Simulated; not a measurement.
# Sn2Pr4, PBE: a self-consistent calculation at fixed positions

Program: an electronic-structure code (development build), plane waves with its own PAW datasets. The cell is a known structure type with other elements put in, then strained and with its atoms displaced. It was generated, and needn't be a real material.

## Input

Lengths are in Å, energies in eV and positions fractional. Keys for the starting density, mixing and convergence are left out.

```yaml
crystal:
  lattice:
    - [2.841555, 4.944953, 0.000801]
    - [-2.82457, 4.935147, -0.043135]
    - [0.054726, -0.030444, 6.988511]
  atoms:
    - { symbol: Sn, position: [0.335887, 0.267541, 0.218464] }
    - { symbol: Sn, position: [0.699612, 0.598679, 0.767481] }
    - { symbol: Pr, position: [0.329748, 0.361687, 0.777857] }
    - { symbol: Pr, position: [0.676479, 0.748528, 0.246712] }
    - { symbol: Pr, position: [0.041525, 0.012555, 0.988894] }
    - { symbol: Pr, position: [0.038271, 0.940755, 0.500082] }
kpoints:
  mp_grid: { grid: [4, 4, 3], shift: [0.0, 0.5, 0.5] }
magnetization:
  spin_polarized: false
scf:
  occupations: { method: fermi_dirac }
  lower_state_search: "off"
hamiltonian:
  pseudopotentials: { kind: paw }
  xc: pbe
basis:
  ecutwfc: 420
```

## Result

- Free energy: -39785.5368 eV per cell, -6630.9228 eV per atom (its zero depends on the PAW datasets)
- Energy extrapolated to zero smearing: -39784.6394 eV per cell
- Valence electrons: 80
- k-points at the start of the run: 24
- Spin: not polarised

Electrons near each atom are the smooth valence density's integral over a sphere (radii in Å: Sn 1.40, Pr 1.40). The spheres may overlap, only waves up to 11 Å⁻¹ are summed, and the values aren't ionic charges.

| Atom | Electrons |
|---|---|
| Sn 1 | 12.44 |
| Sn 2 | 12.29 |
| Pr 3 | 10.48 |
| Pr 4 | 10.57 |
| Pr 5 | 10.47 |
| Pr 6 | 10.44 |

Long-wave Fourier components of the smooth valence density, as its integral over the cell times exp(-iG·r), in electrons:

| h k l | d, Å | Re | Im |
|---|---|---|---|
| 0 0 1 | 6.988 | 5.97 | 0.76 |
| 1 1 0 | 4.940 | -6.09 | -1.35 |
| 1 0 0 | 4.922 | 0.00 | -3.38 |
| 0 1 0 | 4.907 | 1.35 | 0.19 |
| 1 1 -1 | 4.050 | -8.15 | -12.1 |
| 0 1 -1 | 4.050 | 0.48 | 5.90 |
| 1 0 1 | 4.042 | -6.38 | 0.45 |
| 1 1 1 | 4.017 | 2.22 | 7.38 |
| 1 0 -1 | 4.007 | 2.10 | -4.24 |
| 0 1 1 | 3.983 | -3.55 | -17.2 |
| 0 0 2 | 3.494 | -17.4 | 1.42 |
| 0 1 -2 | 2.870 | 22.4 | 4.19 |
| 1 1 -2 | 2.864 | 22.4 | -2.52 |
| 1 0 2 | 2.862 | 18.4 | -3.00 |

This state isn't known to be the ground state.
